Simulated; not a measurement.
# LiGdSe2, a composed functional: a self-consistent calculation at fixed positions

Program: an electronic-structure code (development build), plane waves with its own PAW datasets. The cell is a known structure type with other elements put in, at an estimated volume. It was generated, and needn't be a real material.

## Input

Lengths are in Å, energies in eV and positions fractional. Keys for the starting density, mixing and convergence are left out.

```yaml
crystal:
  lattice:
    - [1.988372, 3.443959, 0.0]
    - [-1.988372, 3.443959, 0.0]
    - [0.0, -2.295969, 6.787363]
  atoms:
    - { symbol: Li, position: [0.0, 0.0, 0.0], spin: 0.0 }
    - { symbol: Gd, position: [0.5, 0.5, 0.5], spin: 7.0 }
    - { symbol: Se, position: [0.24238, 0.24238, 0.72714], spin: 0.0 }
    - { symbol: Se, position: [0.75762, 0.75762, 0.27286], spin: 0.0 }
kpoints:
  mp_grid: { grid: [3, 3, 2], shift: [0, 0, 0] }
magnetization:
  spin_polarized: true
scf:
  occupations: { method: fermi_dirac }
hamiltonian:
  pseudopotentials: { kind: paw }
  xc: { preset: r2scan0, exx: 0.229 }
basis:
  ecutwfc: 500
```

## Result

The hybrid ran on the mesh above. Its free energy and density were then corrected to a 5×5×3 mesh, by adding the change that an r2SCAN run showed between the two meshes.

- Free energy: -20512.0403 eV per cell, -5128.0101 eV per atom (its zero depends on the PAW datasets)
- Valence electrons: 53
- k-points at the start of the run: 8
- Spin: collinear
- Total spin moment of the cell: about 7.0 μB

Electrons near each atom are the smooth valence density's integral over a sphere (radii in Å: Li 1.40, Gd 1.40, Se 1.40). The spheres may overlap, only waves up to 11 Å⁻¹ are summed, and the values aren't ionic charges. The spin moments are the program's own, from other spheres that don't overlap.

| Atom | Electrons | Spin moment, μB |
|---|---|---|
| Li 1 | 2.34 | -0.01 |
| Gd 2 | 15.75 | 7.00 |
| Se 3 | 15.26 | -0.03 |
| Se 4 | 15.26 | -0.03 |

Long-wave Fourier components of the smooth valence density, as its integral over the cell times exp(-iG·r), in electrons:

| h k l | d, Å | Re | Im |
|---|---|---|---|
| 0 0 1 | 6.787 | -17.4 | 0.00 |
| 1 0 0 | 3.396 | -8.36 | 0.00 |
| 1 1 -1 | 3.396 | -8.36 | 0.00 |
| 0 1 0 | 3.396 | -8.36 | 0.00 |
| 0 0 2 | 3.394 | -9.34 | 0.00 |
| 1 0 -1 | 3.262 | -10.1 | 0.00 |
| 1 1 0 | 3.262 | -10.1 | 0.00 |
| 0 1 -1 | 3.262 | -10.1 | 0.00 |
| 1 0 1 | 2.853 | 32.5 | 0.00 |
| 1 1 -2 | 2.853 | 32.5 | 0.00 |
| 0 1 1 | 2.853 | 32.5 | 0.00 |
| 1 0 -2 | 2.630 | -2.72 | 0.00 |
| 0 1 -2 | 2.630 | -2.72 | 0.00 |
| 1 1 1 | 2.630 | -2.72 | 0.00 |

This state isn't known to be the ground state.
